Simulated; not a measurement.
# K4P4Na2In2, r2SCAN: a self-consistent calculation at fixed positions

Program: an electronic-structure code (development build), plane waves with its own PAW datasets. The cell is a known structure type with other elements put in, at an estimated volume, with no exact symmetry. It was generated, and needn't be a real material.

## Input

Lengths are in Å, energies in eV and positions fractional. Keys for the starting density, mixing and convergence are left out.

```yaml
crystal:
  lattice:
    - [0.00144628, 0.00264099, 6.608957]
    - [6.54419316, 0.01190565, 0.00145121]
    - [3.28470958, 7.45533031, -3.30078536]
  atoms:
    - { symbol: K, position: [0.8238, 0.42881, 0.641366] }
    - { symbol: K, position: [0.209225, 0.582444, 0.353421] }
    - { symbol: K, position: [0.671218, 0.048956, 0.356922] }
    - { symbol: K, position: [0.323207, 0.934938, 0.640423] }
    - { symbol: P, position: [0.589163, 0.652188, 0.182025] }
    - { symbol: P, position: [0.339504, 0.393784, 0.775057] }
    - { symbol: P, position: [0.899359, 0.815711, 0.816693] }
    - { symbol: P, position: [0.084036, 0.170227, 0.204569] }
    - { symbol: Na, position: [0.264904, 0.012084, 0.007521] }
    - { symbol: Na, position: [0.717803, 0.984723, 0.991254] }
    - { symbol: In, position: [0.748304, 0.50974, 0.011268] }
    - { symbol: In, position: [0.252203, 0.487191, 0.011711] }
kpoints:
  mp_grid: { grid: [3, 3, 3], shift: [0.5, 0.5, 0.5] }
magnetization:
  spin_polarized: false
scf:
  occupations: { method: gaussian, width: 0.0289 }
hamiltonian:
  pseudopotentials: { kind: paw }
  xc: r2scan
basis:
  ecutwfc: 500
```

## Result

- Free energy: -23413.7284 eV per cell, -1951.1440 eV per atom (its zero depends on the PAW datasets)
- Energy extrapolated to zero smearing: -23413.7284 eV per cell
- Valence electrons: 100
- k-points at the start of the run: 14
- Spin: not polarised

Electrons near each atom are the smooth valence density's integral over a sphere (radii in Å: K 1.40, P 1.39, Na 1.40, In 1.40). The spheres may overlap, only waves up to 11 Å⁻¹ are summed, and the values aren't ionic charges.

| Atom | Electrons |
|---|---|
| K 1 | 7.85 |
| K 2 | 7.85 |
| K 3 | 7.83 |
| K 4 | 7.85 |
| P 5 | 4.51 |
| P 6 | 4.37 |
| P 7 | 4.44 |
| P 8 | 4.40 |
| Na 9 | 8.41 |
| Na 10 | 8.42 |
| In 11 | 11.48 |
| In 12 | 11.48 |

Long-wave Fourier components of the smooth valence density, as its integral over the cell times exp(-iG·r), in electrons:

| h k l | d, Å | Re | Im |
|---|---|---|---|
| 0 0 1 | 7.451 | 25.9 | -1.63 |
| 1 0 0 | 6.043 | -3.03 | -1.78 |
| 1 0 -1 | 6.040 | -0.80 | -0.90 |
| 0 1 1 | 6.000 | -6.70 | 0.67 |
| 0 1 0 | 5.984 | -7.11 | 2.09 |
| 1 1 0 | 4.651 | -5.72 | -0.69 |
| 1 -1 -1 | 4.649 | 0.44 | 0.54 |
| 1 0 1 | 3.972 | -1.59 | 2.20 |
| 1 0 -2 | 3.969 | -1.48 | 1.25 |
| 0 1 2 | 3.963 | -4.29 | 4.06 |
| 1 1 1 | 3.951 | 2.50 | -1.88 |
| 0 1 -1 | 3.950 | -4.23 | 0.38 |
| 1 -1 -2 | 3.948 | 11.3 | -2.66 |
| 1 -1 0 | 3.941 | -7.00 | 3.01 |

This state isn't known to be the ground state.
